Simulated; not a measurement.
# K2PdS2, CAM-B3LYP: a self-consistent calculation at fixed positions

Program: an electronic-structure code (development build), plane waves with its own PAW datasets. The cell is a known structure type with other elements put in, then strained and with its atoms displaced. It was generated, and needn't be a real material.

## Input

Lengths are in Å, energies in eV and positions fractional. Keys for the starting density, mixing and convergence are left out.

```yaml
crystal:
  lattice:
    - [0.010116, -0.027665, 3.577613]
    - [4.642705, -3.528587, 1.829287]
    - [4.669712, 3.577717, -1.802885]
  atoms:
    - { symbol: K, position: [0.50416, 0.664905, 0.689663] }
    - { symbol: K, position: [0.495259, 0.294945, 0.290465] }
    - { symbol: Pd, position: [0.030376, 0.011203, 0.999859] }
    - { symbol: S, position: [0.751372, 0.799559, 0.239243] }
    - { symbol: S, position: [0.286677, 0.200057, 0.780553] }
kpoints:
  mp_grid: { grid: [4, 2, 2], shift: [0, 0, 0] }
magnetization:
  spin_polarized: false
scf:
  occupations: { method: gaussian, width: 0.0161 }
hamiltonian:
  pseudopotentials: { kind: paw }
  xc: cam_b3lyp
basis:
  ecutwfc: 420
```

## Result

The hybrid ran on the mesh above. Its free energy and density were then corrected to a 6×3×3 mesh, by adding the change that a BLYP run showed between the two meshes.

- Free energy: -11897.5722 eV per cell, -2379.5144 eV per atom (its zero depends on the PAW datasets)
- Valence electrons: 48
- k-points at the start of the run: 12
- Spin: not polarised

Electrons near each atom are the smooth valence density's integral over a sphere (radii in Å: K 1.40, Pd 1.40, S 1.32). The spheres may overlap, only waves up to 11 Å⁻¹ are summed, and the values aren't ionic charges.

| Atom | Electrons |
|---|---|
| K 1 | 7.86 |
| K 2 | 7.86 |
| Pd 3 | 17.56 |
| S 4 | 5.43 |
| S 5 | 5.53 |

Long-wave Fourier components of the smooth valence density, as the integral over the cell of the density times exp(-iG·r), in electrons:

| h k l | d, Å | Re | Im |
|---|---|---|---|
| 0 0 1 | 5.664 | 12.4 | -0.36 |
| 0 1 0 | 5.606 | 12.9 | -1.82 |
| 0 1 1 | 4.656 | 13.5 | -3.47 |
| 0 1 -1 | 3.539 | 18.2 | -0.60 |
| 1 1 0 | 3.346 | 9.95 | -2.00 |
| 1 0 -1 | 3.333 | 9.64 | -2.26 |
| 1 1 -1 | 3.213 | -0.71 | -3.77 |
| 1 0 0 | 3.173 | 0.80 | -2.25 |
| 0 1 2 | 2.854 | 18.9 | 1.32 |
| 0 0 2 | 2.832 | -1.14 | -0.36 |
| 0 2 1 | 2.832 | 21.2 | 0.98 |
| 0 2 0 | 2.803 | 0.83 | -3.15 |
| 1 2 0 | 2.645 | 14.0 | -1.59 |
| 1 0 -2 | 2.644 | 16.7 | -2.84 |

This state isn't known to be the ground state.
